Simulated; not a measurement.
# Ba2Zn2Sb2F2, r2SCAN: a self-consistent calculation at fixed positions

Program: an electronic-structure code (development build), plane waves with its own PAW datasets. The cell is a known structure type with other elements put in, at an estimated volume. It was generated, and needn't be a real material.

## Input

Lengths are in Å, energies in eV and positions fractional. Keys for the starting density, mixing and convergence are left out.

```yaml
crystal:
  lattice:
    - [4.377229, 0.0, 0.0]
    - [0.0, 4.377229, 0.0]
    - [0.0, 0.0, 9.310406]
  atoms:
    - { symbol: Ba, position: [0.25, 0.25, 0.35865] }
    - { symbol: Ba, position: [0.75, 0.75, 0.64135] }
    - { symbol: Zn, position: [0.25, 0.75, 0.0] }
    - { symbol: Zn, position: [0.75, 0.25, 0.0] }
    - { symbol: Sb, position: [0.25, 0.25, 0.81486] }
    - { symbol: Sb, position: [0.75, 0.75, 0.18514] }
    - { symbol: F, position: [0.25, 0.75, 0.5] }
    - { symbol: F, position: [0.75, 0.25, 0.5] }
kpoints:
  mp_grid: { grid: [4, 4, 2], shift: [0.5, 0.5, 0.5] }
magnetization:
  spin_polarized: false
scf:
  occupations: { method: fermi_dirac }
  lower_state_search: "off"
hamiltonian:
  pseudopotentials: { kind: paw }
  xc: r2scan
basis:
  ecutwfc: 500
```

## Result

- Free energy: -33207.9982 eV per cell, -4150.9998 eV per atom (its zero depends on the PAW datasets)
- Energy extrapolated to zero smearing: -33207.9981 eV per cell
- Valence electrons: 88
- k-points at the start of the run: 3
- Spin: not polarised

Electrons near each atom are the smooth valence density's integral over a sphere (radii in Å: Ba 1.40, Zn 1.40, Sb 1.40, F 0.96). The spheres may overlap, only waves up to 11 Å⁻¹ are summed, and the values aren't ionic charges.

| Atom | Electrons |
|---|---|
| Ba 1 | 7.39 |
| Ba 2 | 7.39 |
| Zn 3 | 11.16 |
| Zn 4 | 11.16 |
| Sb 5 | 13.22 |
| Sb 6 | 13.22 |
| F 7 | 6.77 |
| F 8 | 6.77 |

Long-wave Fourier components of the smooth valence density, as its integral over the cell times exp(-iG·r), in electrons:

| h k l | d, Å | Re | Im |
|---|---|---|---|
| 0 0 1 | 9.310 | 9.39 | 0.00 |
| 0 0 2 | 4.655 | 14.3 | 0.00 |
| 0 1 1 | 3.961 | 12.0 | 0.00 |
| 0 1 -1 | 3.961 | -12.0 | 0.00 |
| 1 0 1 | 3.961 | 12.0 | 0.00 |
| 1 0 -1 | 3.961 | -12.0 | 0.00 |
| 0 1 2 | 3.189 | 21.1 | 0.00 |
| 0 1 -2 | 3.189 | -21.1 | 0.00 |
| 1 0 2 | 3.189 | 21.1 | 0.00 |
| 1 0 -2 | 3.189 | -21.1 | 0.00 |
| 0 0 3 | 3.103 | -4.85 | 0.00 |
| 1 1 0 | 3.095 | 2.90 | 0.00 |
| 1 -1 0 | 3.095 | -2.90 | 0.00 |
| 1 1 1 | 2.937 | 2.98 | 0.00 |

This state isn't known to be the ground state.
